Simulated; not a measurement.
# Hg3S3Se, r2SCAN with spin-orbit coupling: a self-consistent calculation at fixed positions

Program: an electronic-structure code (development build), plane waves with its own PAW datasets. The cell is a crystal's, with a point defect. It was generated, and needn't be a real material.

## Input

Lengths are in Å, energies in eV and positions fractional. Keys for the starting density, mixing and convergence are left out.

```yaml
crystal:
  lattice:
    - [4.453307, -0.081035, -0.004154]
    - [-2.296832, 3.802236, -0.046954]
    - [-0.009525, -0.129836, 9.720896]
  atoms:
    - { symbol: Hg, position: [0.319853, 0.002373, 0.334832] }
    - { symbol: Hg, position: [0.996096, 0.322167, 0.668776] }
    - { symbol: Hg, position: [0.657317, 0.668866, 0.003338] }
    - { symbol: S, position: [0.202744, 0.991462, 0.837648] }
    - { symbol: S, position: [0.001083, 0.207326, 0.169733] }
    - { symbol: S, position: [0.792378, 0.774112, 0.503638] }
    - { symbol: Se, position: [0.635352, 0.639992, 0.752606] }
kpoints:
  mp_grid: { grid: [5, 5, 2], shift: [0.0, 0.5, 0.5] }
magnetization:
  noncollinear: true
  spin_orbit: true
scf:
  occupations: { method: fermi_dirac }
hamiltonian:
  pseudopotentials: { kind: paw_fr }
  xc: r2scan
basis:
  ecutwfc: 500
```

## Result

- Free energy: -49596.4630 eV per cell, -7085.2090 eV per atom (its zero depends on the PAW datasets)
- Energy extrapolated to zero smearing: -49596.4209 eV per cell
- Valence electrons: 94
- k-points at the start of the run: 25
- Spin: spinor wavefunctions, with every site's spin moment under 0.01 μB

Electrons near each atom are the smooth valence density's integral over a sphere (radii in Å: Hg 1.40, S 1.32, Se 1.40). The spheres may overlap, only waves up to 11 Å⁻¹ are summed, and the values aren't ionic charges.

| Atom | Electrons |
|---|---|
| Hg 1 | 18.41 |
| Hg 2 | 18.67 |
| Hg 3 | 18.60 |
| S 4 | 5.37 |
| S 5 | 5.13 |
| S 6 | 5.21 |
| Se 7 | 15.34 |

Long-wave Fourier components of the smooth valence density, as its integral over the cell times exp(-iG·r), in electrons:

| h k l | d, Å | Re | Im |
|---|---|---|---|
| 0 0 1 | 9.718 | 0.34 | 15.0 |
| 0 0 2 | 4.859 | -13.5 | 0.12 |
| 1 -1 0 | 3.893 | 19.8 | 0.71 |
| 1 0 0 | 3.770 | -2.13 | 8.46 |
| 0 1 0 | 3.759 | -1.70 | 9.05 |
| 1 -1 1 | 3.628 | 1.29 | 12.7 |
| 1 -1 -1 | 3.600 | 34.9 | -9.22 |
| 0 1 -1 | 3.537 | -8.38 | 36.9 |
| 1 0 -1 | 3.533 | 6.85 | 5.63 |
| 1 0 1 | 3.496 | -27.6 | 20.8 |
| 0 1 1 | 3.475 | -10.4 | -8.80 |
| 0 0 3 | 3.240 | 30.3 | -12.5 |
| 1 -1 2 | 3.055 | 33.4 | -0.04 |
| 1 -1 -2 | 3.022 | -14.7 | -0.31 |

This state isn't known to be the ground state.
